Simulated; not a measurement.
# Au2SrGe2, PBE: a self-consistent calculation at fixed positions

Program: an electronic-structure code (development build), plane waves with its own PAW datasets. The cell is a known structure type with other elements put in, at an estimated volume. It was generated, and needn't be a real material.

## Input

Lengths are in Å, energies in eV and positions fractional. Keys for the starting density, mixing and convergence are left out.

```yaml
crystal:
  lattice:
    - [0.0, 4.398639, 0.0]
    - [4.398639, 0.0, 0.0]
    - [2.199319, 2.199319, -5.103226]
  atoms:
    - { symbol: Au, position: [0.75, 0.25, 0.5] }
    - { symbol: Au, position: [0.25, 0.75, 0.5] }
    - { symbol: Sr, position: [0.0, 0.0, 0.0] }
    - { symbol: Ge, position: [0.363, 0.363, 0.274] }
    - { symbol: Ge, position: [0.637, 0.637, 0.726] }
kpoints:
  mp_grid: { grid: [5, 5, 4], shift: [0.5, 0.5, 0.5] }
magnetization:
  spin_polarized: false
scf:
  occupations: { method: cold, width: 0.0671 }
  lower_state_search: "off"
hamiltonian:
  pseudopotentials: { kind: paw }
  xc: pbe
basis:
  ecutwfc: 420
```

## Result

- Free energy: -38434.4308 eV per cell, -7686.8862 eV per atom (its zero depends on the PAW datasets)
- Energy extrapolated to zero smearing: -38434.4303 eV per cell
- Valence electrons: 76
- k-points at the start of the run: 30
- Spin: not polarised

Electrons near each atom are the smooth valence density's integral over a sphere (radii in Å: Au 1.40, Sr 1.40, Ge 1.40). The spheres may overlap, only waves up to 11 Å⁻¹ are summed, and the values aren't ionic charges.

| Atom | Electrons |
|---|---|
| Au 1 | 18.14 |
| Au 2 | 18.14 |
| Sr 3 | 8.05 |
| Ge 4 | 13.27 |
| Ge 5 | 13.27 |

Long-wave Fourier components of the smooth valence density, as its integral over the cell times exp(-iG·r), in electrons:

| h k l | d, Å | Re | Im |
|---|---|---|---|
| 0 0 1 | 5.103 | -28.1 | 0.00 |
| 0 1 0 | 4.040 | -8.36 | 0.00 |
| 0 1 1 | 4.040 | -8.36 | 0.00 |
| 1 0 0 | 4.040 | -8.36 | 0.00 |
| 1 0 1 | 4.040 | -8.36 | 0.00 |
| 1 1 1 | 3.110 | 0.35 | 0.00 |
| 1 -1 0 | 3.110 | 0.34 | 0.00 |
| 0 1 2 | 2.691 | 19.3 | 0.00 |
| 0 1 -1 | 2.691 | 19.3 | 0.00 |
| 1 0 2 | 2.691 | 19.3 | 0.00 |
| 1 0 -1 | 2.691 | 19.3 | 0.00 |
| 1 1 0 | 2.656 | 22.0 | 0.00 |
| 1 1 2 | 2.656 | 22.0 | 0.00 |
| 1 -1 1 | 2.656 | 22.0 | 0.00 |

This state isn't known to be the ground state.
